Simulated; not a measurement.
# Ga4S4, r2SCAN: a self-consistent calculation at fixed positions

Program: an electronic-structure code (development build), plane waves with its own PAW datasets. The cell is strained, with displaced atoms. It was generated, and needn't be a real material.

## Input

Lengths are in Å, energies in eV and positions fractional. Keys for the starting density, mixing and convergence are left out.

```yaml
crystal:
  lattice:
    - [1.850019, 3.122417, -0.028577]
    - [-1.886464, 3.143459, -0.024102]
    - [-0.019349, -0.131498, 16.042045]
  atoms:
    - { symbol: Ga, position: [0.349833, 0.333991, 0.175634] }
    - { symbol: Ga, position: [0.710661, 0.685318, 0.662559] }
    - { symbol: Ga, position: [0.249323, 0.391202, 0.329399] }
    - { symbol: Ga, position: [0.657188, 0.665279, 0.816396] }
    - { symbol: S, position: [0.322093, 0.371659, 0.603776] }
    - { symbol: S, position: [0.615808, 0.728809, 0.10301] }
    - { symbol: S, position: [0.374572, 0.342101, 0.900377] }
    - { symbol: S, position: [0.688504, 0.71181, 0.389953] }
kpoints:
  mp_grid: { grid: [6, 6, 2], shift: [0.5, 0.5, 0.5] }
magnetization:
  spin_polarized: false
scf:
  occupations: { method: gaussian, width: 0.1481 }
  lower_state_search: "off"
hamiltonian:
  pseudopotentials: { kind: paw }
  xc: r2scan
basis:
  ecutwfc: 500
```

## Result

- Free energy: -18789.1609 eV per cell, -2348.6451 eV per atom (its zero depends on the PAW datasets)
- Energy extrapolated to zero smearing: -18789.1609 eV per cell
- Valence electrons: 76
- k-points at the start of the run: 36
- Spin: not polarised

Electrons near each atom are the smooth valence density's integral over a sphere (radii in Å: Ga 1.40, S 1.32). The spheres may overlap, only waves up to 11 Å⁻¹ are summed, and the values aren't ionic charges.

| Atom | Electrons |
|---|---|
| Ga 1 | 12.07 |
| Ga 2 | 12.22 |
| Ga 3 | 12.30 |
| Ga 4 | 11.92 |
| S 5 | 5.44 |
| S 6 | 5.31 |
| S 7 | 5.21 |
| S 8 | 5.50 |

Long-wave Fourier components of the smooth valence density, as the integral over the cell of the density times exp(-iG·r), in electrons:

| h k l | d, Å | Re | Im |
|---|---|---|---|
| 0 0 1 | 16.040 | -1.56 | -0.33 |
| 0 0 2 | 8.020 | -21.8 | -1.30 |
| 0 0 3 | 5.347 | 1.49 | 0.41 |
| 0 0 4 | 4.010 | -27.0 | -1.65 |
| 0 1 0 | 3.225 | -25.4 | 3.96 |
| 0 0 5 | 3.208 | 5.35 | 1.51 |
| 1 0 0 | 3.193 | -19.6 | -0.07 |
| 0 1 -1 | 3.166 | 22.7 | -3.78 |
| 0 1 1 | 3.158 | -18.8 | -0.56 |
| 1 0 -1 | 3.138 | 19.2 | 1.10 |
| 1 1 0 | 3.132 | -26.7 | 3.14 |
| 1 0 1 | 3.125 | -28.8 | -2.37 |
| 1 1 -1 | 3.084 | -16.4 | -0.48 |
| 1 1 1 | 3.065 | 24.6 | -0.53 |

This state isn't known to be the ground state.
